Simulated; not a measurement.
# Li3TbBi2, r2SCAN: a self-consistent calculation at fixed positions

Program: an electronic-structure code (development build), plane waves with its own PAW datasets. The cell is disordered. It was generated, and needn't be a real material.

## Input

Lengths are in Å, energies in eV and positions fractional. Keys for the starting density, mixing and convergence are left out.

```yaml
crystal:
  lattice:
    - [4.849816, -0.659124, 0.207018]
    - [-0.81555, 5.126579, -0.638735]
    - [0.56389, 0.927878, 5.775304]
  atoms:
    - { symbol: Li, position: [0.553776, 0.444685, 0.181057] }
    - { symbol: Li, position: [0.218023, 0.512448, 0.524066] }
    - { symbol: Li, position: [0.728755, 0.579952, 0.643376] }
    - { symbol: Tb, position: [0.482984, 0.004353, 0.84084] }
    - { symbol: Bi, position: [0.066464, 0.413577, 0.986574] }
    - { symbol: Bi, position: [0.972745, 0.913343, 0.251048] }
kpoints:
  mp_grid: { grid: [4, 4, 3], shift: [0.0, 0.0, 0.5] }
magnetization:
  spin_polarized: false
scf:
  occupations: { method: fermi_dirac, width: 0.1148 }
  lower_state_search: standard
hamiltonian:
  pseudopotentials: { kind: paw }
  xc: r2scan
basis:
  ecutwfc: 500
```

## Result

- Free energy: -35389.6327 eV per cell, -5898.2721 eV per atom (its zero depends on the PAW datasets)
- Energy extrapolated to zero smearing: -35389.4918 eV per cell
- Valence electrons: 58
- k-points at the start of the run: 26
- Spin: not polarised

Electrons near each atom are the smooth valence density's integral over a sphere (radii in Å: Li 1.40, Tb 1.40, Bi 1.40). The spheres may overlap, only waves up to 11 Å⁻¹ are summed, and the values aren't ionic charges.

| Atom | Electrons |
|---|---|
| Li 1 | 2.80 |
| Li 2 | 2.64 |
| Li 3 | 2.71 |
| Tb 4 | 16.80 |
| Bi 5 | 13.07 |
| Bi 6 | 12.96 |

Long-wave Fourier components of the smooth valence density, as its integral over the cell times exp(-iG·r), in electrons:

| h k l | d, Å | Re | Im |
|---|---|---|---|
| 0 0 1 | 5.828 | 18.0 | 2.26 |
| 0 1 0 | 4.995 | 8.64 | 0.10 |
| 1 0 0 | 4.649 | 4.53 | -3.45 |
| 1 -1 0 | 4.053 | -7.81 | 1.78 |
| 0 1 1 | 3.903 | 5.69 | -4.33 |
| 1 0 1 | 3.881 | 3.29 | -22.7 |
| 0 1 -1 | 3.692 | -3.17 | -8.42 |
| 1 -1 1 | 3.433 | -14.4 | -15.0 |
| 1 0 -1 | 3.429 | -2.12 | 13.7 |
| 1 -1 -1 | 3.231 | -8.57 | 23.9 |
| 1 1 0 | 2.990 | -12.4 | 3.33 |
| 0 0 2 | 2.914 | -4.62 | 8.11 |
| 1 1 1 | 2.794 | -5.26 | -19.4 |
| 1 0 2 | 2.623 | 8.16 | -12.7 |

This state isn't known to be the ground state.
